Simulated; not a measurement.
# Te4Se2La2, PBE: a self-consistent calculation at fixed positions

Program: an electronic-structure code (development build), plane waves with its own PAW datasets. The cell matches entry 1536486 of the Crystallography Open Database, at 0.999 times its volume per atom.

## Input

Lengths are in Å, energies in eV and positions fractional. Keys for the starting density, mixing and convergence are left out.

```yaml
crystal:
  lattice:
    - [4.308148, 0.0, 0.0]
    - [2.154074, -12.737981, 0.0]
    - [0.0, 0.0, -4.320146]
  atoms:
    - { symbol: Te, position: [0.92836, 0.14328, 0.75] }
    - { symbol: Te, position: [0.07164, 0.85672, 0.25] }
    - { symbol: Te, position: [0.57182, 0.85636, 0.75] }
    - { symbol: Te, position: [0.42818, 0.14364, 0.25] }
    - { symbol: Se, position: [0.29663, 0.40674, 0.75] }
    - { symbol: Se, position: [0.70337, 0.59326, 0.25] }
    - { symbol: La, position: [0.17668, 0.64664, 0.75] }
    - { symbol: La, position: [0.82332, 0.35336, 0.25] }
kpoints:
  mp_grid: { grid: [4, 2, 4], shift: [0.5, 0.0, 0.0] }
magnetization:
  spin_polarized: false
scf:
  occupations: { method: fermi_dirac }
  lower_state_search: "off"
hamiltonian:
  pseudopotentials: { kind: paw }
  xc: pbe
basis:
  ecutwfc: 420
```

## Result

- Free energy: -51368.0783 eV per cell, -6421.0098 eV per atom (its zero depends on the PAW datasets)
- Energy extrapolated to zero smearing: -51368.0489 eV per cell
- Valence electrons: 118
- k-points at the start of the run: 12
- Spin: not polarised

Electrons near each atom are the smooth valence density's integral over a sphere (radii in Å: Te 1.40, Se 1.40, La 1.40). The spheres may overlap, only waves up to 11 Å⁻¹ are summed, and the values aren't ionic charges.

| Atom | Electrons |
|---|---|
| Te 1 | 14.04 |
| Te 2 | 14.04 |
| Te 3 | 14.05 |
| Te 4 | 14.05 |
| Se 5 | 15.09 |
| Se 6 | 15.09 |
| La 7 | 8.15 |
| La 8 | 8.15 |

Long-wave Fourier components of the smooth valence density, as the integral over the cell of the density times exp(-iG·r), in electrons:

| h k l | d, Å | Re | Im |
|---|---|---|---|
| 0 1 0 | 12.738 | -0.14 | 0.00 |
| 0 2 0 | 6.369 | -5.98 | 0.00 |
| 1 0 0 | 4.248 | -1.99 | 0.00 |
| 1 1 0 | 4.248 | -1.99 | 0.00 |
| 0 3 0 | 4.246 | -26.4 | 0.00 |
| 0 1 1 | 4.091 | 4.63 | 0.00 |
| 0 1 -1 | 4.091 | -4.63 | 0.00 |
| 1 2 0 | 3.842 | 8.35 | 0.00 |
| 1 -1 0 | 3.842 | 8.35 | 0.00 |
| 0 2 1 | 3.575 | -12.4 | 0.00 |
| 0 2 -1 | 3.575 | 12.4 | 0.00 |
| 1 3 0 | 3.290 | -16.1 | 0.00 |
| 1 -2 0 | 3.290 | -16.1 | 0.00 |
| 0 4 0 | 3.184 | -58.0 | 0.00 |

This state isn't known to be the ground state.
